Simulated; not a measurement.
# Rb4I4S4, r2SCAN: a self-consistent calculation at fixed positions

Program: an electronic-structure code (development build), plane waves with its own PAW datasets. The cell is a known structure type with other elements put in, then strained and with its atoms displaced. It was generated, and needn't be a real material.

## Input

Lengths are in Å, energies in eV and positions fractional. Keys for the starting density, mixing and convergence are left out.

```yaml
crystal:
  lattice:
    - [8.696037, -0.036224, 0.044498]
    - [-0.01758, 4.207299, -0.007752]
    - [0.054103, -0.019421, 10.549296]
  atoms:
    - { symbol: Rb, position: [0.866763, 0.263151, 0.365448] }
    - { symbol: Rb, position: [0.635559, 0.79342, 0.848012] }
    - { symbol: Rb, position: [0.366775, 0.268806, 0.114922] }
    - { symbol: Rb, position: [0.107371, 0.733219, 0.619652] }
    - { symbol: I, position: [0.023337, 0.692325, 0.188961] }
    - { symbol: I, position: [0.482498, 0.276053, 0.6477] }
    - { symbol: I, position: [0.504653, 0.809286, 0.359237] }
    - { symbol: I, position: [0.008851, 0.197801, 0.820761] }
    - { symbol: S, position: [0.165891, 0.23861, 0.470174] }
    - { symbol: S, position: [0.307146, 0.829013, 0.949636] }
    - { symbol: S, position: [0.663766, 0.307043, 0.050321] }
    - { symbol: S, position: [0.799064, 0.780545, 0.514866] }
kpoints:
  mp_grid: { grid: [2, 4, 2], shift: [0.0, 0.5, 0.5] }
magnetization:
  spin_polarized: false
scf:
  occupations: { method: fermi_dirac, width: 0.1074 }
  lower_state_search: "off"
hamiltonian:
  pseudopotentials: { kind: paw }
  xc: r2scan
basis:
  ecutwfc: 500
```

## Result

- Free energy: -46844.4318 eV per cell, -3903.7027 eV per atom (its zero depends on the PAW datasets)
- Energy extrapolated to zero smearing: -46844.0322 eV per cell
- Valence electrons: 128
- k-points at the start of the run: 8
- Spin: not polarised

Electrons near each atom are the smooth valence density's integral over a sphere (radii in Å: Rb 1.40, I 1.40, S 1.32). The spheres may overlap, only waves up to 11 Å⁻¹ are summed, and the values aren't ionic charges.

| Atom | Electrons |
|---|---|
| Rb 1 | 7.67 |
| Rb 2 | 7.54 |
| Rb 3 | 7.62 |
| Rb 4 | 7.65 |
| I 5 | 15.03 |
| I 6 | 15.00 |
| I 7 | 14.93 |
| I 8 | 15.03 |
| S 9 | 5.10 |
| S 10 | 5.04 |
| S 11 | 5.03 |
| S 12 | 5.09 |

Long-wave Fourier components of the smooth valence density, as its integral over the cell times exp(-iG·r), in electrons:

| h k l | d, Å | Re | Im |
|---|---|---|---|
| 0 0 1 | 10.549 | -7.88 | 0.26 |
| 1 0 0 | 8.695 | 0.60 | -3.38 |
| 1 0 1 | 6.744 | 9.25 | -3.70 |
| 1 0 -1 | 6.676 | 7.05 | -1.33 |
| 0 0 2 | 5.274 | -11.1 | 1.87 |
| 1 0 2 | 4.530 | -23.6 | 0.98 |
| 1 0 -2 | 4.489 | 2.56 | -1.81 |
| 2 0 0 | 4.348 | 39.9 | -5.14 |
| 0 1 0 | 4.207 | 3.43 | -1.46 |
| 2 0 1 | 4.034 | 2.44 | -0.56 |
| 2 0 -1 | 4.005 | -14.9 | -2.68 |
| 0 1 -1 | 3.913 | -21.5 | -7.36 |
| 0 1 1 | 3.903 | 19.5 | 2.92 |
| 1 -1 0 | 3.800 | -1.82 | -0.83 |

This state isn't known to be the ground state.
